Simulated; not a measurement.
# Ba2Te8Al4, RPBE: a self-consistent calculation at fixed positions

Program: an electronic-structure code (development build), plane waves with its own PAW datasets. The cell is a slab in vacuum. It was generated, and needn't be a real material.

## Input

Lengths are in Å, energies in eV and positions fractional. Keys for the starting density, mixing and convergence are left out.

```yaml
crystal:
  lattice:
    - [8.593229, 0.0, 0.0]
    - [-0.073304, -8.598053, 0.0]
    - [0.0, 0.0, 22.16561355]
  atoms:
    - { symbol: Ba, position: [0.265222, 0.283706, 0.38862634] }
    - { symbol: Ba, position: [0.739813, 0.720935, 0.39097471] }
    - { symbol: Te, position: [0.099305, 0.907256, 0.61652314] }
    - { symbol: Te, position: [0.920871, 0.427155, 0.61360081] }
    - { symbol: Te, position: [0.40045, 0.612302, 0.60778243] }
    - { symbol: Te, position: [0.603757, 0.092407, 0.60480753] }
    - { symbol: Te, position: [0.418352, 0.928307, 0.46489686] }
    - { symbol: Te, position: [0.608875, 0.396455, 0.47287117] }
    - { symbol: Te, position: [0.089943, 0.573625, 0.46436869] }
    - { symbol: Te, position: [0.905641, 0.097993, 0.45245216] }
    - { symbol: Al, position: [0.223184, 0.751928, 0.38587018] }
    - { symbol: Al, position: [0.778431, 0.235867, 0.38347687] }
    - { symbol: Al, position: [0.262709, 0.744742, 0.53525235] }
    - { symbol: Al, position: [0.752326, 0.259739, 0.53273103] }
kpoints:
  mp_grid: { grid: [2, 2, 1], shift: [0.5, 0.0, 0.0] }
magnetization:
  spin_polarized: false
scf:
  occupations: { method: fermi_dirac }
hamiltonian:
  pseudopotentials: { kind: paw }
  xc: rpbe
efield:
  axis: 3
  dipole_correction: true
  amplitude: -0.195
basis:
  ecutwfc: 420
```

## Result

- Free energy: -69990.7556 eV per cell, -4999.3397 eV per atom (its zero depends on the PAW datasets)
- Energy extrapolated to zero smearing: -69990.5970 eV per cell
- Valence electrons: 160
- k-points at the start of the run: 2
- Spin: not polarised

Electrons near each atom are the smooth valence density's integral over a sphere (radii in Å: Ba 1.40, Te 1.40, Al 1.40). The spheres may overlap, only waves up to 11 Å⁻¹ are summed, and the values aren't ionic charges.

| Atom | Electrons |
|---|---|
| Ba 1 | 7.30 |
| Ba 2 | 7.29 |
| Te 3 | 13.93 |
| Te 4 | 13.93 |
| Te 5 | 14.11 |
| Te 6 | 14.02 |
| Te 7 | 14.14 |
| Te 8 | 14.39 |
| Te 9 | 14.23 |
| Te 10 | 14.38 |
| Al 11 | 1.83 |
| Al 12 | 2.17 |
| Al 13 | 2.36 |
| Al 14 | 2.59 |

Long-wave Fourier components of the smooth valence density, as its integral over the cell times exp(-iG·r), in electrons:

| h k l | d, Å | Re | Im |
|---|---|---|---|
| 0 0 1 | 22.166 | -135 | 11.6 |
| 0 0 2 | 11.083 | 74.4 | -12.7 |
| 0 1 0 | 8.598 | -2.66 | -1.38 |
| 1 0 0 | 8.593 | 1.05 | 1.23 |
| 0 1 1 | 8.016 | -1.16 | 2.36 |
| 0 1 -1 | 8.016 | 5.79 | 1.60 |
| 1 0 1 | 8.012 | 2.17 | -1.23 |
| 1 0 -1 | 8.012 | -1.32 | -2.05 |
| 0 0 3 | 7.388 | -9.40 | -1.19 |
| 0 1 2 | 6.793 | 3.60 | -3.40 |
| 0 1 -2 | 6.793 | -6.79 | -3.31 |
| 1 0 2 | 6.791 | -6.23 | 3.35 |
| 1 0 -2 | 6.791 | -1.12 | 1.64 |
| 1 -1 0 | 6.104 | -32.8 | 1.19 |

This state isn't known to be the ground state.
